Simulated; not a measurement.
# OsK2O6H4F, a composed functional: a self-consistent calculation at fixed positions

Program: an electronic-structure code (development build), plane waves with its own PAW datasets. The cell is a crystal's, with a point defect. It was generated, and needn't be a real material.

## Input

Lengths are in Å, energies in eV and positions fractional. Keys for the starting density, mixing and convergence are left out.

```yaml
crystal:
  lattice:
    - [-0.005567, 5.776419, 0.009702]
    - [5.791665, -0.005567, 0.014934]
    - [2.88046, 2.877247, -4.86878]
  atoms:
    - { symbol: Os, position: [0.495947, 0.497359, 0.000563] }
    - { symbol: K, position: [0.250134, 0.745213, 0.502998] }
    - { symbol: K, position: [0.741645, 0.249046, 0.501543] }
    - { symbol: O, position: [0.315858, 0.31881, 0.365501] }
    - { symbol: O, position: [0.694469, 0.688544, 0.62385] }
    - { symbol: O, position: [0.758752, 0.758787, 0.993136] }
    - { symbol: O, position: [0.753925, 0.246969, 0.000867] }
    - { symbol: O, position: [0.246592, 0.247829, 0.000596] }
    - { symbol: O, position: [0.24824, 0.749311, 0.999348] }
    - { symbol: H, position: [0.875439, 0.873279, 0.998726] }
    - { symbol: H, position: [0.879664, 0.128728, 0.998495] }
    - { symbol: H, position: [0.126932, 0.124812, 0.999824] }
    - { symbol: H, position: [0.120874, 0.878367, 0.998815] }
    - { symbol: F, position: [0.134961, 0.124113, 0.779987] }
kpoints:
  mp_grid: { grid: [4, 4, 4], shift: [0.5, 0.5, 0.5] }
magnetization:
  spin_polarized: false
scf:
  occupations: { method: fermi_dirac }
  lower_state_search: "off"
hamiltonian:
  pseudopotentials: { kind: paw }
  xc: { exchange: { b88: 0.53, rpw86: 0.47 }, correlation: pbe }
total_charge: 1
basis:
  ecutwfc: 420
```

## Result

- Free energy: -18837.1229 eV per cell, -1345.5088 eV per atom (its zero depends on the PAW datasets)
- Energy extrapolated to zero smearing: -18837.0736 eV per cell
- Valence electrons: 80
- k-points at the start of the run: 32
- Spin: not polarised

Electrons near each atom are the smooth valence density's integral over a sphere (radii in Å: Os 1.40, K 1.40, O 0.95, H 0.66, F 0.96). The spheres may overlap, only waves up to 11 Å⁻¹ are summed, and the values aren't ionic charges.

| Atom | Electrons |
|---|---|
| Os 1 | 15.22 |
| K 2 | 7.79 |
| K 3 | 7.79 |
| O 4 | 5.62 |
| O 5 | 5.57 |
| O 6 | 5.75 |
| O 7 | 5.73 |
| O 8 | 5.75 |
| O 9 | 5.70 |
| H 10 | 1.06 |
| H 11 | 0.99 |
| H 12 | 1.03 |
| H 13 | 0.89 |
| F 14 | 6.73 |

Long-wave Fourier components of the smooth valence density, as its integral over the cell times exp(-iG·r), in electrons:

| h k l | d, Å | Re | Im |
|---|---|---|---|
| 0 1 0 | 4.992 | -9.73 | -4.63 |
| 1 0 0 | 4.979 | -9.77 | -4.98 |
| 0 1 1 | 4.970 | -8.96 | 3.43 |
| 1 0 1 | 4.964 | -8.38 | 3.03 |
| 0 0 1 | 4.881 | 16.7 | 6.48 |
| 1 -1 0 | 4.094 | 16.0 | -0.29 |
| 1 1 1 | 4.086 | 15.8 | -1.44 |
| 1 1 0 | 3.142 | 13.8 | -4.01 |
| 1 -1 1 | 3.139 | 15.9 | 5.66 |
| 1 -1 -1 | 3.135 | 14.8 | -4.93 |
| 1 1 2 | 3.124 | 16.6 | 5.51 |
| 0 2 1 | 2.896 | 14.5 | -0.58 |
| 2 0 1 | 2.888 | 14.3 | -0.87 |
| 0 1 -1 | 2.843 | -1.06 | -5.16 |

This state isn't known to be the ground state.
